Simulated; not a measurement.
# Ti2N2Br2, r2SCAN: a self-consistent calculation at fixed positions

Program: an electronic-structure code (development build), plane waves with its own PAW datasets. The cell is a slab in vacuum. It was generated, and needn't be a real material.

## Input

Lengths are in Å, energies in eV and positions fractional. Keys for the starting density, mixing and convergence are left out.

```yaml
crystal:
  lattice:
    - [3.955206, 0.0, 0.0]
    - [0.058008, 3.396945, 0.0]
    - [0.0, 0.0, 22.54445999]
  atoms:
    - { symbol: Ti, position: [0.935274, 0.521751, 0.52966849] }
    - { symbol: Ti, position: [0.450243, 0.037144, 0.4625464] }
    - { symbol: "N", position: [0.953971, 0.105526, 0.47632977] }
    - { symbol: "N", position: [0.47535, 0.509576, 0.5278282] }
    - { symbol: Br, position: [0.965951, 0.999313, 0.62296724] }
    - { symbol: Br, position: [0.484825, 0.506362, 0.37703276] }
kpoints:
  mp_grid: { grid: [5, 5, 1], shift: [0.5, 0.0, 0.0] }
magnetization:
  spin_polarized: false
scf:
  occupations: { method: fermi_dirac }
hamiltonian:
  pseudopotentials: { kind: paw }
  xc: r2scan
efield:
  axis: 3
  dipole_correction: true
  amplitude: 0.045
basis:
  ecutwfc: 500
```

## Result

- Free energy: -11372.3476 eV per cell, -1895.3913 eV per atom (its zero depends on the PAW datasets)
- Energy extrapolated to zero smearing: -11372.3439 eV per cell
- Valence electrons: 48
- k-points at the start of the run: 13
- Spin: not polarised

Electrons near each atom are the smooth valence density's integral over a sphere (radii in Å: Ti 1.40, N 1.02, Br 1.40). The spheres may overlap, only waves up to 11 Å⁻¹ are summed, and the values aren't ionic charges.

| Atom | Electrons |
|---|---|
| Ti 1 | 11.69 |
| Ti 2 | 11.16 |
| N 3 | 5.03 |
| N 4 | 4.92 |
| Br 5 | 6.06 |
| Br 6 | 6.15 |

Long-wave Fourier components of the smooth valence density, as the integral over the cell of the density times exp(-iG·r), in electrons:

| h k l | d, Å | Re | Im |
|---|---|---|---|
| 0 0 1 | 22.544 | -42.8 | -0.41 |
| 0 0 2 | 11.272 | 30.4 | 0.73 |
| 0 0 3 | 7.515 | -17.4 | -0.90 |
| 0 0 4 | 5.636 | 9.53 | 0.89 |
| 0 0 5 | 4.509 | -7.73 | -0.71 |
| 1 0 0 | 3.955 | -0.46 | 1.81 |
| 1 0 1 | 3.895 | -1.50 | 5.96 |
| 1 0 -1 | 3.895 | 2.15 | -9.31 |
| 0 0 6 | 3.757 | 8.80 | 0.41 |
| 1 0 2 | 3.732 | 3.04 | -10.2 |
| 1 0 -2 | 3.732 | -2.96 | 12.9 |
| 1 0 3 | 3.500 | -3.85 | 9.49 |
| 1 0 -3 | 3.500 | 2.76 | -11.6 |
| 0 1 0 | 3.397 | -0.96 | -2.75 |

This state isn't known to be the ground state.
